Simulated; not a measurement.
# Br2Gd6Fe, PBE: a self-consistent calculation at fixed positions

Program: an electronic-structure code (development build), plane waves with its own PAW datasets. The cell is a known structure type with other elements put in, then strained and with its atoms displaced. It was generated, and needn't be a real material.

## Input

Lengths are in Å, energies in eV and positions fractional. Keys for the starting density, mixing and convergence are left out.

```yaml
crystal:
  lattice:
    - [8.221852, -0.055257, -0.056989]
    - [-4.158779, 7.320945, -0.023609]
    - [-0.027752, -0.029298, 4.095944]
  atoms:
    - { symbol: Br, position: [0.344476, 0.673492, 0.006498], spin: 0.0 }
    - { symbol: Br, position: [0.665276, 0.335027, 0.9865], spin: 0.0 }
    - { symbol: Gd, position: [0.605736, 0.996864, 0.538519], spin: 7.0 }
    - { symbol: Gd, position: [0.394595, 0.402363, 0.483864], spin: 7.0 }
    - { symbol: Gd, position: [0.983529, 0.591908, 0.506108], spin: 7.0 }
    - { symbol: Fe, position: [0.007499, 0.001064, 0.509408], spin: 4.0 }
    - { symbol: Gd, position: [0.231826, 0.005701, 0.02377], spin: 7.0 }
    - { symbol: Gd, position: [0.761679, 0.750722, 0.99689], spin: 7.0 }
    - { symbol: Gd, position: [0.000689, 0.229831, 0.976688], spin: 7.0 }
kpoints:
  mp_grid: { grid: [3, 3, 5], shift: [0.5, 0.0, 0.5] }
magnetization:
  spin_polarized: true
scf:
  occupations: { method: fermi_dirac }
hamiltonian:
  pseudopotentials: { kind: paw }
  xc: pbe
basis:
  ecutwfc: 420
```

## Result

- Free energy: -66043.6330 eV per cell, -7338.1814 eV per atom (its zero depends on the PAW datasets)
- Energy extrapolated to zero smearing: -66043.3665 eV per cell
- Valence electrons: 138
- k-points at the start of the run: 23
- Spin: collinear
- Total spin moment of the cell: about 43.4 μB

Electrons near each atom are the smooth valence density's integral over a sphere (radii in Å: Br 1.40, Gd 1.40, Fe 1.40). The spheres may overlap, only waves up to 11 Å⁻¹ are summed, and the values aren't ionic charges. The spin moments are the program's own, from other spheres that don't overlap.

| Atom | Electrons | Spin moment, μB |
|---|---|---|
| Br 1 | 6.09 | 0.01 |
| Br 2 | 6.11 | 0.01 |
| Gd 3 | 15.72 | 7.08 |
| Gd 4 | 15.73 | 7.07 |
| Gd 5 | 15.72 | 7.06 |
| Fe 6 | 15.62 | -1.66 |
| Gd 7 | 15.85 | 7.06 |
| Gd 8 | 15.83 | 7.13 |
| Gd 9 | 15.85 | 7.07 |

Long-wave Fourier components of the smooth valence density, as its integral over the cell times exp(-iG·r), in electrons:

| h k l | d, Å | Re | Im |
|---|---|---|---|
| 0 1 0 | 7.292 | 17.1 | -0.55 |
| 1 -1 0 | 7.203 | 21.1 | -0.83 |
| 1 0 0 | 7.121 | 18.6 | 1.16 |
| 1 -2 0 | 4.209 | -6.23 | 5.14 |
| 1 1 0 | 4.160 | -6.87 | 0.09 |
| 2 -1 0 | 4.110 | -3.42 | -9.48 |
| 0 0 1 | 4.095 | -4.54 | 3.50 |
| 0 2 0 | 3.646 | 17.9 | -2.97 |
| 2 -2 0 | 3.602 | 14.1 | -1.94 |
| 0 1 -1 | 3.593 | 4.51 | -2.48 |
| 1 0 -1 | 3.580 | 9.06 | -1.64 |
| 1 -1 -1 | 3.568 | 9.95 | 2.26 |
| 2 0 0 | 3.560 | 15.1 | 0.40 |
| 1 -1 1 | 3.553 | 1.01 | -3.52 |

This state isn't known to be the ground state.
